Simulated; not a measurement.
# P2CaIn2, r2SCAN: a self-consistent calculation at fixed positions

Program: an electronic-structure code (development build), plane waves with its own PAW datasets. The cell is a known structure type with other elements put in, then strained and with its atoms displaced. It was generated, and needn't be a real material.

## Input

Lengths are in Å, energies in eV and positions fractional. Keys for the starting density, mixing and convergence are left out.

```yaml
crystal:
  lattice:
    - [0.05126, 4.716736, -0.021032]
    - [4.646039, 0.05126, 0.050521]
    - [2.283609, 2.411074, -5.957463]
  atoms:
    - { symbol: P, position: [0.42833, 0.426055, 0.225464] }
    - { symbol: P, position: [0.636433, 0.630072, 0.791296] }
    - { symbol: Ca, position: [0.94983, 0.947385, 0.032713] }
    - { symbol: In, position: [0.727498, 0.253285, 0.514717] }
    - { symbol: In, position: [0.208734, 0.700053, 0.539047] }
kpoints:
  mp_grid: { grid: [4, 4, 3], shift: [0.5, 0.5, 0.5] }
magnetization:
  spin_polarized: false
scf:
  occupations: { method: gaussian, width: 0.0427 }
  lower_state_search: "off"
hamiltonian:
  pseudopotentials: { kind: paw }
  xc: r2scan
basis:
  ecutwfc: 500
```

## Result

- Free energy: -14564.0608 eV per cell, -2912.8122 eV per atom (its zero depends on the PAW datasets)
- Energy extrapolated to zero smearing: -14564.0593 eV per cell
- Valence electrons: 46
- k-points at the start of the run: 24
- Spin: not polarised

Electrons near each atom are the smooth valence density's integral over a sphere (radii in Å: P 1.39, Ca 1.40, In 1.40). The spheres may overlap, only waves up to 11 Å⁻¹ are summed, and the values aren't ionic charges.

| Atom | Electrons |
|---|---|
| P 1 | 4.29 |
| P 2 | 4.33 |
| Ca 3 | 8.26 |
| In 4 | 11.43 |
| In 5 | 11.46 |

Long-wave Fourier components of the smooth valence density, as the integral over the cell of the density times exp(-iG·r), in electrons:

| h k l | d, Å | Re | Im |
|---|---|---|---|
| 0 0 1 | 5.971 | -12.2 | 1.95 |
| 1 0 1 | 4.400 | 2.75 | 2.06 |
| 1 0 0 | 4.372 | 2.93 | 3.47 |
| 0 1 0 | 4.361 | -1.51 | 2.75 |
| 0 1 1 | 4.297 | 4.17 | 1.94 |
| 1 1 1 | 3.346 | -6.81 | -2.07 |
| 1 -1 0 | 3.273 | -6.05 | -1.07 |
| 1 0 2 | 3.056 | 5.91 | -0.84 |
| 0 1 -1 | 3.056 | 9.91 | 3.84 |
| 1 0 -1 | 3.028 | 4.47 | 1.81 |
| 0 1 2 | 2.990 | 7.04 | -0.89 |
| 0 0 2 | 2.986 | 15.8 | -6.82 |
| 1 1 0 | 2.930 | 18.6 | 7.81 |
| 1 1 2 | 2.908 | 20.3 | 1.19 |

This state isn't known to be the ground state.
